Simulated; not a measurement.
# Mn, PBE: a self-consistent calculation at fixed positions

Program: an electronic-structure code (development build), plane waves with its own PAW datasets. The system is an isolated atom, molecule or cluster in a periodic box.

## Input

Lengths are in Å, energies in eV and positions fractional. Keys for the starting density, mixing and convergence are left out.

```yaml
crystal:
  lattice:
    - [11.146867, 0.0, 0.0]
    - [0.0, 10.725324, 0.0]
    - [0.0, 0.0, 8.949139]
  atoms:
    - { symbol: Mn, position: [0.215904, 0.11624, 0.704658] }
kpoints:
  mp_grid: { grid: [1, 1, 1], shift: [0.0, 0.0, 0.0] }
magnetization:
  spin_polarized: false
scf:
  occupations: { method: fermi_dirac }
  lower_state_search: "off"
hamiltonian:
  pseudopotentials: { kind: paw }
  xc: pbe
basis:
  ecutwfc: 420
```

## Result

- Free energy: -3890.7559 eV per cell, -3890.7559 eV per atom (its zero depends on the PAW datasets)
- Energy extrapolated to zero smearing: -3890.3505 eV per cell
- Valence electrons: 15
- k-points at the start of the run: 1
- Spin: not polarised

Electrons near each atom are the smooth valence density's integral over a sphere (radii in Å: Mn 1.40). The spheres may overlap, only waves up to 11 Å⁻¹ are summed, and the values aren't ionic charges.

| Atom | Electrons |
|---|---|
| Mn 1 | 13.68 |

Long-wave Fourier components of the smooth valence density, as its integral over the cell times exp(-iG·r), in electrons:

| h k l | d, Å | Re | Im |
|---|---|---|---|
| 1 0 0 | 11.147 | 3.07 | -14.1 |
| 0 1 0 | 10.725 | 10.7 | -9.62 |
| 0 0 1 | 8.949 | -3.99 | 13.6 |
| 1 1 0 | 7.729 | -6.88 | -12.1 |
| 1 -1 0 | 7.729 | 11.3 | -8.17 |
| 1 0 1 | 6.978 | 12.1 | 6.57 |
| 1 0 -1 | 6.978 | -13.7 | 0.97 |
| 0 1 1 | 6.871 | 5.90 | 12.4 |
| 0 1 -1 | 6.871 | -11.6 | -7.22 |
| 1 1 1 | 5.849 | 12.9 | -3.05 |
| 1 1 -1 | 5.849 | -9.25 | 9.54 |
| 1 -1 1 | 5.849 | 4.45 | 12.5 |
| 1 -1 -1 | 5.849 | -10.5 | -8.14 |
| 2 0 0 | 5.573 | -12.0 | -5.46 |

This state isn't known to be the ground state.
